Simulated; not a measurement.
# Nb4Se4I3, r2SCAN: a self-consistent calculation at fixed positions

Program: an electronic-structure code (development build), plane waves with its own PAW datasets. The cell is a crystal's, with a point defect. It was generated, and needn't be a real material.

## Input

Lengths are in Å, energies in eV and positions fractional. Keys for the starting density, mixing and convergence are left out.

```yaml
crystal:
  lattice:
    - [0.024401, 5.392994, 5.386541]
    - [5.304367, 0.034518, 5.376424]
    - [5.317979, 5.396489, 0.020906]
  atoms:
    - { symbol: Nb, position: [0.37944, 0.42849, 0.398955] }
    - { symbol: Nb, position: [0.828538, 0.397342, 0.38163] }
    - { symbol: Nb, position: [0.400798, 0.401768, 0.818294] }
    - { symbol: Nb, position: [0.387625, 0.812275, 0.387199] }
    - { symbol: Se, position: [0.614325, 0.636368, 0.610598] }
    - { symbol: Se, position: [0.133601, 0.599193, 0.622997] }
    - { symbol: Se, position: [0.606792, 0.604749, 0.136814] }
    - { symbol: Se, position: [0.61512, 0.143271, 0.6284] }
    - { symbol: I, position: [0.625556, 0.132029, 0.10978] }
    - { symbol: I, position: [0.108736, 0.127736, 0.630115] }
    - { symbol: I, position: [0.104081, 0.62671, 0.131701] }
kpoints:
  mp_grid: { grid: [3, 3, 3], shift: [0.5, 0.0, 0.5] }
magnetization:
  spin_polarized: false
scf:
  occupations: { method: gaussian, width: 0.2022 }
  lower_state_search: "off"
hamiltonian:
  pseudopotentials: { kind: paw }
  xc: r2scan
basis:
  ecutwfc: 500
```

## Result

- Free energy: -62755.2942 eV per cell, -5705.0267 eV per atom (its zero depends on the PAW datasets)
- Energy extrapolated to zero smearing: -62755.1840 eV per cell
- Valence electrons: 167
- k-points at the start of the run: 14
- Spin: not polarised

Electrons near each atom are the smooth valence density's integral over a sphere (radii in Å: Nb 1.40, Se 1.40, I 1.40). The spheres may overlap, only waves up to 11 Å⁻¹ are summed, and the values aren't ionic charges.

| Atom | Electrons |
|---|---|
| Nb 1 | 11.98 |
| Nb 2 | 11.45 |
| Nb 3 | 11.54 |
| Nb 4 | 11.48 |
| Se 5 | 15.37 |
| Se 6 | 15.66 |
| Se 7 | 15.57 |
| Se 8 | 15.33 |
| I 9 | 15.18 |
| I 10 | 15.17 |
| I 11 | 15.22 |

Long-wave Fourier components of the smooth valence density, as its integral over the cell times exp(-iG·r), in electrons:

| h k l | d, Å | Re | Im |
|---|---|---|---|
| 1 1 1 | 6.207 | -12.4 | 21.0 |
| 0 0 1 | 6.175 | -31.3 | -1.51 |
| 1 0 0 | 6.169 | -30.6 | -1.66 |
| 0 1 0 | 6.154 | -37.0 | -1.43 |
| 1 0 1 | 5.377 | 9.85 | 14.6 |
| 1 1 0 | 5.371 | 14.6 | 13.8 |
| 0 1 1 | 5.299 | 17.9 | 13.5 |
| 2 1 1 | 3.811 | 13.2 | 5.63 |
| 0 1 -1 | 3.789 | -10.1 | -5.77 |
| 1 1 2 | 3.788 | 14.4 | 2.93 |
| 1 2 1 | 3.776 | 15.8 | 8.64 |
| 1 0 -1 | 3.768 | -10.2 | 3.30 |
| 1 -1 0 | 3.761 | -10.1 | 4.24 |
| 2 1 2 | 3.250 | 21.5 | 3.43 |

This state isn't known to be the ground state.
